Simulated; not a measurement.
# CeCu2Si2, PBE: a self-consistent calculation at fixed positions

Program: an electronic-structure code (development build), plane waves with its own PAW datasets. The cell is strained, with displaced atoms. It was generated, and needn't be a real material.

## Input

Lengths are in Å, energies in eV and positions fractional. Keys for the starting density, mixing and convergence are left out.

```yaml
crystal:
  lattice:
    - [-0.000755, 4.064858, -0.021667]
    - [4.046916, -0.000755, -0.029598]
    - [2.058921, 2.058288, -5.006761]
  atoms:
    - { symbol: Ce, position: [0.9962, 0.98663, 0.011557] }
    - { symbol: Cu, position: [0.718609, 0.247259, 0.509136] }
    - { symbol: Cu, position: [0.253062, 0.746111, 0.497313] }
    - { symbol: Si, position: [0.388689, 0.379858, 0.239141] }
    - { symbol: Si, position: [0.632129, 0.630451, 0.765738] }
kpoints:
  mp_grid: { grid: [5, 5, 4], shift: [0.5, 0.5, 0.5] }
magnetization:
  spin_polarized: true
scf:
  occupations: { method: fermi_dirac, width: 0.0255 }
hamiltonian:
  pseudopotentials: { kind: paw }
  xc: pbe
basis:
  ecutwfc: 420
```

## Result

- Free energy: -21100.3532 eV per cell, -4220.0706 eV per atom (its zero depends on the PAW datasets)
- Energy extrapolated to zero smearing: -21100.3506 eV per cell
- Valence electrons: 58
- k-points at the start of the run: 50
- Spin: collinear, with every site's spin moment under 0.01 μB

Electrons near each atom are the smooth valence density's integral over a sphere (radii in Å: Ce 1.40, Cu 1.40, Si 1.40). The spheres may overlap, only waves up to 11 Å⁻¹ are summed, and the values aren't ionic charges.

| Atom | Electrons |
|---|---|
| Ce 1 | 9.36 |
| Cu 2 | 18.79 |
| Cu 3 | 18.78 |
| Si 4 | 3.64 |
| Si 5 | 3.62 |

Long-wave Fourier components of the smooth valence density, as its integral over the cell times exp(-iG·r), in electrons:

| h k l | d, Å | Re | Im |
|---|---|---|---|
| 0 0 1 | 4.981 | -25.5 | 0.08 |
| 1 0 1 | 3.777 | 5.84 | 0.07 |
| 0 1 1 | 3.768 | 4.82 | 0.22 |
| 1 0 0 | 3.749 | 0.25 | 0.02 |
| 0 1 0 | 3.730 | 3.57 | 0.61 |
| 1 -1 0 | 2.868 | -22.3 | -2.26 |
| 1 1 1 | 2.867 | -22.4 | -2.64 |
| 0 1 2 | 2.585 | 1.99 | -0.21 |
| 1 0 2 | 2.585 | 3.18 | -0.53 |
| 1 0 -1 | 2.558 | 7.89 | 0.70 |
| 0 1 -1 | 2.549 | 3.08 | 0.45 |
| 1 1 2 | 2.504 | 29.7 | 1.71 |
| 0 0 2 | 2.490 | 28.2 | -1.48 |
| 1 -1 -1 | 2.489 | 29.2 | 2.35 |

This state isn't known to be the ground state. An open f shell has many self-consistent states, and a run often ends in a higher one.
